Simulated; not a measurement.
# O4BrGdBi2, r2SCAN: a self-consistent calculation at fixed positions

Program: an electronic-structure code (development build), plane waves with its own PAW datasets. The cell is strained, with displaced atoms. It was generated, and needn't be a real material.

## Input

Lengths are in Å, energies in eV and positions fractional. Keys for the starting density, mixing and convergence are left out.

```yaml
crystal:
  lattice:
    - [4.015545, -0.019308, -0.007595]
    - [-0.019308, 3.995188, -0.029701]
    - [-0.017881, -0.069926, 9.319877]
  atoms:
    - { symbol: O, position: [0.492495, 0.007524, 0.847227] }
    - { symbol: O, position: [0.981278, 0.515362, 0.846202] }
    - { symbol: O, position: [0.505608, 0.012527, 0.158292] }
    - { symbol: O, position: [0.014936, 0.511895, 0.15291] }
    - { symbol: Br, position: [0.996262, 0.0199, 0.486648] }
    - { symbol: Gd, position: [0.981319, 0.985965, 0.004448] }
    - { symbol: Bi, position: [0.506354, 0.498352, 0.731035] }
    - { symbol: Bi, position: [0.471079, 0.49579, 0.271586] }
kpoints:
  mp_grid: { grid: [5, 5, 2], shift: [0.0, 0.0, 0.0] }
magnetization:
  spin_polarized: false
scf:
  occupations: { method: fermi_dirac }
  lower_state_search: standard
hamiltonian:
  pseudopotentials: { kind: paw }
  xc: r2scan
basis:
  ecutwfc: 500
```

## Result

- Free energy: -39233.1694 eV per cell, -4904.1462 eV per atom (its zero depends on the PAW datasets)
- Energy extrapolated to zero smearing: -39233.0942 eV per cell
- Valence electrons: 79
- k-points at the start of the run: 26
- Spin: not polarised

Electrons near each atom are the smooth valence density's integral over a sphere (radii in Å: O 0.95, Br 1.40, Gd 1.40, Bi 1.40). The spheres may overlap, only waves up to 11 Å⁻¹ are summed, and the values aren't ionic charges.

| Atom | Electrons |
|---|---|
| O 1 | 5.67 |
| O 2 | 5.68 |
| O 3 | 5.69 |
| O 4 | 5.70 |
| Br 5 | 6.08 |
| Gd 6 | 15.68 |
| Bi 7 | 12.63 |
| Bi 8 | 12.66 |

Long-wave Fourier components of the smooth valence density, as its integral over the cell times exp(-iG·r), in electrons:

| h k l | d, Å | Re | Im |
|---|---|---|---|
| 0 0 1 | 9.319 | 20.0 | -1.08 |
| 0 0 2 | 4.660 | -10.4 | 0.53 |
| 1 0 0 | 4.015 | -2.67 | 0.27 |
| 0 1 0 | 3.995 | -2.77 | 0.46 |
| 1 0 -1 | 3.693 | 13.2 | 2.26 |
| 0 1 -1 | 3.692 | 11.0 | 2.52 |
| 1 0 1 | 3.682 | 8.23 | 0.83 |
| 0 1 1 | 3.652 | 10.2 | 0.94 |
| 0 0 3 | 3.106 | -4.20 | -1.44 |
| 0 1 -2 | 3.055 | 28.7 | 0.95 |
| 1 0 -2 | 3.048 | 29.0 | 2.79 |
| 1 0 2 | 3.036 | 28.7 | 1.86 |
| 0 1 2 | 3.011 | 28.1 | 0.56 |
| 1 -1 0 | 2.846 | 9.76 | -0.01 |

This state isn't known to be the ground state.
